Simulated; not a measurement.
# Eu2F6, LDA +U: a self-consistent calculation at fixed positions

Program: an electronic-structure code (development build), plane waves with its own PAW datasets. The cell is a known structure type with other elements put in, at an estimated volume. It was generated, and needn't be a real material.

## Input

Lengths are in Å, energies in eV and positions fractional. Keys for the starting density, mixing and convergence are left out.

```yaml
crystal:
  lattice:
    - [2.85837174, 4.95083984, 0.0]
    - [-2.85837174, 4.95083984, 0.0]
    - [0.0, -3.30056022, 5.05047852]
  atoms:
    - { symbol: Eu, position: [0.0, 0.0, 0.0], spin: 7.0 }
    - { symbol: Eu, position: [0.5, 0.5, 0.5], spin: 7.0 }
    - { symbol: F, position: [0.85125, 0.25, 0.75] }
    - { symbol: F, position: [0.64875, 0.85125, 0.75] }
    - { symbol: F, position: [0.25, 0.64875, 0.75] }
    - { symbol: F, position: [0.14875, 0.75, 0.25] }
    - { symbol: F, position: [0.35125, 0.14875, 0.25] }
    - { symbol: F, position: [0.75, 0.35125, 0.25] }
kpoints:
  mp_grid: { grid: [4, 4, 4], shift: [0.0, 0.0, 0.0] }
magnetization:
  spin_polarized: true
scf:
  occupations: { method: fermi_dirac }
hamiltonian:
  pseudopotentials: { kind: paw }
  xc: lda
  hubbard:
    projectors: all-electron-ortho-atomic
    sites:
      - { species: Eu, l: f, u_eff: 7.22 }
      - { species: F, l: p, u_eff: 0.0 }
    v: [{ species: [Eu, F], l: [f, p], v: 0.76, r_cut: 2.588 }]
basis:
  ecutwfc: 420
```

## Result

- Free energy: -21904.2597 eV per cell, -2738.0325 eV per atom (its zero depends on the PAW datasets)
- Energy extrapolated to zero smearing: -21904.2597 eV per cell
- Valence electrons: 76
- k-points at the start of the run: 36 (the crystal's symmetry wasn't imposed)
- Spin: collinear
- Total spin moment of the cell: about 12.0 μB

Electrons near each atom are the smooth valence density's integral over a sphere (radii in Å: Eu 1.40, F 0.96). The spheres may overlap, only waves up to 11 Å⁻¹ are summed, and the values aren't ionic charges. The spin moments are the program's own, from other spheres that don't overlap.

| Atom | Electrons | Spin moment, μB |
|---|---|---|
| Eu 1 | 14.94 | 5.78 |
| Eu 2 | 14.94 | 5.78 |
| F 3 | 6.74 | -0.01 |
| F 4 | 6.74 | -0.01 |
| F 5 | 6.74 | -0.01 |
| F 6 | 6.74 | -0.01 |
| F 7 | 6.74 | -0.01 |
| F 8 | 6.74 | -0.01 |

Long-wave Fourier components of the smooth valence density, as its integral over the cell times exp(-iG·r), in electrons:

| h k l | d, Å | Re | Im |
|---|---|---|---|
| 0 1 -1 | 4.144 | 31.5 | 0.00 |
| 1 0 -1 | 4.144 | 31.5 | 0.00 |
| 1 1 0 | 4.144 | 31.5 | 0.00 |
| 0 1 1 | 3.008 | 12.4 | 0.00 |
| 1 0 1 | 3.008 | 12.4 | 0.00 |
| 1 1 -2 | 3.008 | 12.4 | 0.00 |
| 1 -1 0 | 2.858 | 4.24 | 0.00 |
| 1 2 -1 | 2.858 | 4.24 | 0.00 |
| 2 1 -1 | 2.858 | 4.25 | 0.00 |
| 0 0 2 | 2.525 | -13.5 | 0.00 |
| 1 -1 1 | 2.488 | -21.0 | 0.00 |
| 1 -1 -1 | 2.488 | 21.0 | 0.00 |
| 1 2 -2 | 2.488 | 21.0 | 0.00 |
| 2 1 -2 | 2.488 | -21.0 | 0.00 |

This state isn't known to be the ground state.
